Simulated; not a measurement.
# Eu2Se8K2P2, PBE: a self-consistent calculation at fixed positions

Program: an electronic-structure code (development build), plane waves with its own PAW datasets. The cell is disordered. It was generated, and needn't be a real material.

## Input

Lengths are in Å, energies in eV and positions fractional. Keys for the starting density, mixing and convergence are left out.

```yaml
crystal:
  lattice:
    - [7.388391, 0.794851, -1.040901]
    - [0.172188, 6.823505, -0.686502]
    - [-0.786945, 0.630987, 8.259754]
  atoms:
    - { symbol: Eu, position: [0.294686, 0.496592, 0.809214] }
    - { symbol: Eu, position: [0.219424, 0.303953, 0.234778] }
    - { symbol: Se, position: [0.696485, 0.465568, 0.707208] }
    - { symbol: Se, position: [0.965342, 0.34416, 0.529066] }
    - { symbol: Se, position: [0.929137, 0.608074, 0.978052] }
    - { symbol: Se, position: [0.287751, 0.905296, 0.549338] }
    - { symbol: Se, position: [0.551566, 0.964572, 0.378149] }
    - { symbol: Se, position: [0.31223, 0.891824, 0.040702] }
    - { symbol: Se, position: [0.878714, 0.056642, 0.29233] }
    - { symbol: Se, position: [0.837854, 0.224654, 0.983287] }
    - { symbol: K, position: [0.906652, 0.927733, 0.687479] }
    - { symbol: K, position: [0.644129, 0.537689, 0.215189] }
    - { symbol: P, position: [0.03426, 0.680011, 0.393396] }
    - { symbol: P, position: [0.515449, 0.062142, 0.80039] }
kpoints:
  mp_grid: { grid: [3, 3, 3], shift: [0.5, 0.0, 0.0] }
magnetization:
  spin_polarized: false
scf:
  occupations: { method: fermi_dirac }
  lower_state_search: "off"
hamiltonian:
  pseudopotentials: { kind: paw }
  xc: pbe
basis:
  ecutwfc: 420
```

## Result

- Free energy: -65862.5883 eV per cell, -4704.4706 eV per atom (its zero depends on the PAW datasets)
- Energy extrapolated to zero smearing: -65861.6003 eV per cell
- Valence electrons: 190
- k-points at the start of the run: 14
- Spin: not polarised

Electrons near each atom are the smooth valence density's integral over a sphere (radii in Å: Eu 1.40, Se 1.40, K 1.40, P 1.39). The spheres may overlap, only waves up to 11 Å⁻¹ are summed, and the values aren't ionic charges.

| Atom | Electrons |
|---|---|
| Eu 1 | 14.62 |
| Eu 2 | 14.65 |
| Se 3 | 14.76 |
| Se 4 | 14.83 |
| Se 5 | 14.79 |
| Se 6 | 14.77 |
| Se 7 | 14.77 |
| Se 8 | 14.76 |
| Se 9 | 14.77 |
| Se 10 | 14.79 |
| K 11 | 7.88 |
| K 12 | 7.86 |
| P 13 | 4.08 |
| P 14 | 3.95 |

Long-wave Fourier components of the smooth valence density, as its integral over the cell times exp(-iG·r), in electrons:

| h k l | d, Å | Re | Im |
|---|---|---|---|
| 0 0 1 | 8.112 | 0.17 | -3.16 |
| 1 0 0 | 7.241 | 18.7 | 4.14 |
| 0 1 0 | 6.788 | 2.15 | -11.7 |
| 1 0 -1 | 6.116 | 6.36 | 2.22 |
| 1 1 0 | 5.345 | 1.77 | -26.6 |
| 0 1 1 | 5.221 | -25.7 | -26.0 |
| 0 1 -1 | 5.191 | -10.1 | 30.5 |
| 1 0 1 | 4.891 | 2.24 | -1.15 |
| 1 1 -1 | 4.829 | 7.75 | -7.84 |
| 1 -1 0 | 4.636 | -29.7 | 8.03 |
| 1 -1 -1 | 4.304 | -18.9 | -1.74 |
| 1 1 1 | 4.170 | 6.36 | 25.6 |
| 0 0 2 | 4.056 | 4.55 | 3.68 |
| 1 0 -2 | 3.929 | 27.8 | -2.21 |

This state isn't known to be the ground state.
